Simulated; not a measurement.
# O2Bi2F2Ca2, PBE: a self-consistent calculation at fixed positions

Program: an electronic-structure code (development build), plane waves with its own PAW datasets. The cell is strained, with displaced atoms. It was generated, and needn't be a real material.

## Input

Lengths are in Å, energies in eV and positions fractional. Keys for the starting density, mixing and convergence are left out.

```yaml
crystal:
  lattice:
    - [2.717265, 2.717643, -0.00108]
    - [2.713775, -2.714154, 0.000232]
    - [0.002149, 0.003326, -13.769499]
  atoms:
    - { symbol: O, position: [0.195481, 0.256663, 0.999725] }
    - { symbol: O, position: [0.784234, 0.798686, 0.992944] }
    - { symbol: Bi, position: [0.254019, 0.767852, 0.908632] }
    - { symbol: Bi, position: [0.682302, 0.167741, 0.092256] }
    - { symbol: F, position: [0.199352, 0.239821, 0.512241] }
    - { symbol: F, position: [0.683099, 0.8118, 0.500719] }
    - { symbol: Ca, position: [0.203367, 0.72018, 0.593884] }
    - { symbol: Ca, position: [0.747535, 0.335546, 0.390412] }
kpoints:
  mp_grid: { grid: [5, 5, 2], shift: [0.0, 0.0, 0.0] }
magnetization:
  spin_polarized: false
scf:
  occupations: { method: fermi_dirac }
  lower_state_search: "off"
hamiltonian:
  pseudopotentials: { kind: paw }
  xc: pbe
basis:
  ecutwfc: 420
```

## Result

- Free energy: -31179.8437 eV per cell, -3897.4805 eV per atom (its zero depends on the PAW datasets)
- Energy extrapolated to zero smearing: -31179.7890 eV per cell
- Valence electrons: 76
- k-points at the start of the run: 26
- Spin: not polarised

Electrons near each atom are the smooth valence density's integral over a sphere (radii in Å: O 0.95, Bi 1.40, F 0.96, Ca 1.40). The spheres may overlap, only waves up to 11 Å⁻¹ are summed, and the values aren't ionic charges.

| Atom | Electrons |
|---|---|
| O 1 | 5.64 |
| O 2 | 5.75 |
| Bi 3 | 12.75 |
| Bi 4 | 12.84 |
| F 5 | 6.73 |
| F 6 | 6.72 |
| Ca 7 | 8.49 |
| Ca 8 | 8.31 |

Long-wave Fourier components of the smooth valence density, as its integral over the cell times exp(-iG·r), in electrons:

| h k l | d, Å | Re | Im |
|---|---|---|---|
| 0 0 1 | 13.770 | 6.86 | 0.01 |
| 0 0 2 | 6.885 | 39.9 | -0.17 |
| 0 0 3 | 4.590 | -0.66 | 3.01 |
| 1 0 0 | 3.843 | -0.25 | -0.69 |
| 0 1 0 | 3.838 | 5.28 | 1.40 |
| 1 0 1 | 3.702 | 15.9 | 3.17 |
| 1 0 -1 | 3.701 | -19.2 | -3.42 |
| 0 1 -1 | 3.697 | 23.2 | 0.61 |
| 0 1 1 | 3.697 | -9.38 | -0.27 |
| 0 0 4 | 3.442 | -0.92 | -2.93 |
| 1 0 2 | 3.357 | 4.00 | -0.19 |
| 1 0 -2 | 3.355 | -1.67 | -2.64 |
| 0 1 -2 | 3.353 | 10.3 | 6.14 |
| 0 1 2 | 3.352 | -0.71 | -3.76 |

This state isn't known to be the ground state.
